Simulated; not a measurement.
# Na4O8Cr2, PBEsol +U: a self-consistent calculation at fixed positions

Program: an electronic-structure code (development build), plane waves with its own PAW datasets. The cell matches entry 2107101 of the Crystallography Open Database, at 1.008 times its volume per atom.

## Input

Lengths are in Å, energies in eV and positions fractional. Keys for the starting density, mixing and convergence are left out.

```yaml
crystal:
  lattice:
    - [2.93840288, 4.63718271, 0.0]
    - [2.93840288, -4.63718271, 0.0]
    - [0.0, 0.0, -7.16304626]
  atoms:
    - { symbol: Na, position: [0.1882, 0.8118, 0.75] }
    - { symbol: Na, position: [0.8118, 0.1882, 0.25] }
    - { symbol: O, position: [0.72758, 0.81244, 0.75] }
    - { symbol: O, position: [0.27242, 0.18756, 0.25] }
    - { symbol: O, position: [0.81244, 0.72758, 0.25] }
    - { symbol: O, position: [0.18756, 0.27242, 0.75] }
    - { symbol: O, position: [0.24929, 0.75071, 0.43598] }
    - { symbol: O, position: [0.75071, 0.24929, 0.93598] }
    - { symbol: O, position: [0.75071, 0.24929, 0.56402] }
    - { symbol: O, position: [0.24929, 0.75071, 0.06402] }
    - { symbol: Na, position: [0.5, 0.5, 0.0] }
    - { symbol: Na, position: [0.5, 0.5, 0.5] }
    - { symbol: Cr, position: [0.85361, 0.14639, 0.75], spin: 3.0 }
    - { symbol: Cr, position: [0.14639, 0.85361, 0.25], spin: 3.0 }
kpoints:
  mp_grid: { grid: [4, 4, 3], shift: [0.0, 0.0, 0.0] }
magnetization:
  spin_polarized: true
scf:
  occupations: { method: methfessel_paxton, width: 0.0697 }
  lower_state_search: "off"
hamiltonian:
  pseudopotentials: { kind: paw }
  xc: pbesol
  hubbard:
    projectors: all-electron-ortho-atomic
    sites: [{ species: Cr, l: d, u_eff: 4.65 }]
basis:
  ecutwfc: 420
```

## Result

- Free energy: -17084.1933 eV per cell, -1220.2995 eV per atom (its zero depends on the PAW datasets)
- Energy extrapolated to zero smearing: -17084.1933 eV per cell
- Valence electrons: 112
- k-points at the start of the run: 14
- Spin: collinear, with every site's spin moment under 0.01 μB

Electrons near each atom are the smooth valence density's integral over a sphere (radii in Å: Na 1.40, O 0.95, Cr 1.40). The spheres may overlap, only waves up to 11 Å⁻¹ are summed, and the values aren't ionic charges.

| Atom | Electrons |
|---|---|
| Na 1 | 8.29 |
| Na 2 | 8.29 |
| O 3 | 5.68 |
| O 4 | 5.68 |
| O 5 | 5.68 |
| O 6 | 5.68 |
| O 7 | 5.69 |
| O 8 | 5.69 |
| O 9 | 5.69 |
| O 10 | 5.69 |
| Na 11 | 8.36 |
| Na 12 | 8.36 |
| Cr 13 | 16.84 |
| Cr 14 | 16.84 |

Long-wave Fourier components of the smooth valence density, as its integral over the cell times exp(-iG·r), in electrons:

| h k l | d, Å | Re | Im |
|---|---|---|---|
| 0 1 0 | 4.964 | 7.06 | 0.00 |
| 1 0 0 | 4.964 | 7.06 | 0.00 |
| 1 -1 0 | 4.637 | -4.53 | 0.00 |
| 0 1 1 | 4.080 | 12.3 | 0.00 |
| 0 1 -1 | 4.080 | -12.3 | 0.00 |
| 1 0 1 | 4.080 | -12.3 | 0.00 |
| 1 0 -1 | 4.080 | 12.3 | 0.00 |
| 1 -1 1 | 3.893 | -20.5 | 0.00 |
| 1 -1 -1 | 3.893 | 20.5 | 0.00 |
| 0 0 2 | 3.582 | -26.2 | 0.00 |
| 1 1 0 | 2.938 | 44.9 | 0.00 |
| 0 1 2 | 2.905 | -31.1 | 0.00 |
| 0 1 -2 | 2.905 | -31.1 | 0.00 |
| 1 0 2 | 2.905 | -31.1 | 0.00 |

This state isn't known to be the ground state.
